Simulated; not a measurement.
# Ho2Ta2O8B, PBE: a self-consistent calculation at fixed positions

Program: an electronic-structure code (development build), plane waves with its own PAW datasets. The cell is a crystal's, with a point defect. It was generated, and needn't be a real material.

## Input

Lengths are in Å, energies in eV and positions fractional. Keys for the starting density, mixing and convergence are left out.

```yaml
crystal:
  lattice:
    - [5.214992, -0.004171, 0.018217]
    - [-0.004449, 5.460456, 0.018837]
    - [-0.590455, 0.018677, 5.307657]
  atoms:
    - { symbol: Ho, position: [0.521078, 0.746214, 0.275194] }
    - { symbol: Ho, position: [0.465411, 0.272243, 0.781878] }
    - { symbol: Ta, position: [0.00219, 0.207177, 0.271811] }
    - { symbol: Ta, position: [0.015423, 0.818198, 0.797359] }
    - { symbol: O, position: [0.262974, 0.422981, 0.418527] }
    - { symbol: O, position: [0.747588, 0.413686, 0.110512] }
    - { symbol: O, position: [0.705585, 0.581677, 0.648985] }
    - { symbol: O, position: [0.277964, 0.573768, 0.94672] }
    - { symbol: O, position: [0.227809, 0.019989, 0.04419] }
    - { symbol: O, position: [0.748594, 0.01951, 0.534214] }
    - { symbol: O, position: [0.759023, 0.940043, 0.01964] }
    - { symbol: O, position: [0.240822, 0.948282, 0.47682] }
    - { symbol: B, position: [0.954614, 0.248839, 0.707248] }
kpoints:
  mp_grid: { grid: [4, 4, 4], shift: [0.0, 0.0, 0.5] }
magnetization:
  spin_polarized: false
scf:
  occupations: { method: fermi_dirac }
  lower_state_search: "off"
hamiltonian:
  pseudopotentials: { kind: paw }
  xc: pbe
basis:
  ecutwfc: 420
```

## Result

- Free energy: -47202.6353 eV per cell, -3630.9719 eV per atom (its zero depends on the PAW datasets)
- Energy extrapolated to zero smearing: -47201.9326 eV per cell
- Valence electrons: 119
- k-points at the start of the run: 32
- Spin: not polarised

Electrons near each atom are the smooth valence density's integral over a sphere (radii in Å: Ho 1.40, Ta 1.40, O 0.95, B 1.15). The spheres may overlap, only waves up to 11 Å⁻¹ are summed, and the values aren't ionic charges.

| Atom | Electrons |
|---|---|
| Ho 1 | 19.14 |
| Ho 2 | 19.14 |
| Ta 3 | 11.76 |
| Ta 4 | 11.47 |
| O 5 | 5.73 |
| O 6 | 5.75 |
| O 7 | 5.63 |
| O 8 | 5.73 |
| O 9 | 5.82 |
| O 10 | 5.71 |
| O 11 | 5.76 |
| O 12 | 5.71 |
| B 13 | 2.53 |

Long-wave Fourier components of the smooth valence density, as its integral over the cell times exp(-iG·r), in electrons:

| h k l | d, Å | Re | Im |
|---|---|---|---|
| 0 1 0 | 5.460 | 5.85 | -0.51 |
| 0 0 1 | 5.310 | 3.02 | -0.09 |
| 1 0 0 | 5.185 | -14.6 | -2.09 |
| 1 0 -1 | 3.926 | -0.27 | -0.44 |
| 0 1 1 | 3.820 | 11.4 | -3.12 |
| 0 1 -1 | 3.794 | -13.2 | 1.39 |
| 1 -1 0 | 3.761 | 16.0 | 3.66 |
| 1 1 0 | 3.758 | 7.08 | -3.00 |
| 1 0 1 | 3.526 | 2.58 | -0.08 |
| 1 -1 -1 | 3.196 | -37.5 | -13.2 |
| 1 1 -1 | 3.179 | 42.7 | 5.45 |
| 1 1 1 | 2.967 | -33.1 | 8.35 |
| 1 -1 1 | 2.957 | 33.0 | -3.46 |
| 0 2 0 | 2.730 | -10.9 | 7.81 |

This state isn't known to be the ground state.
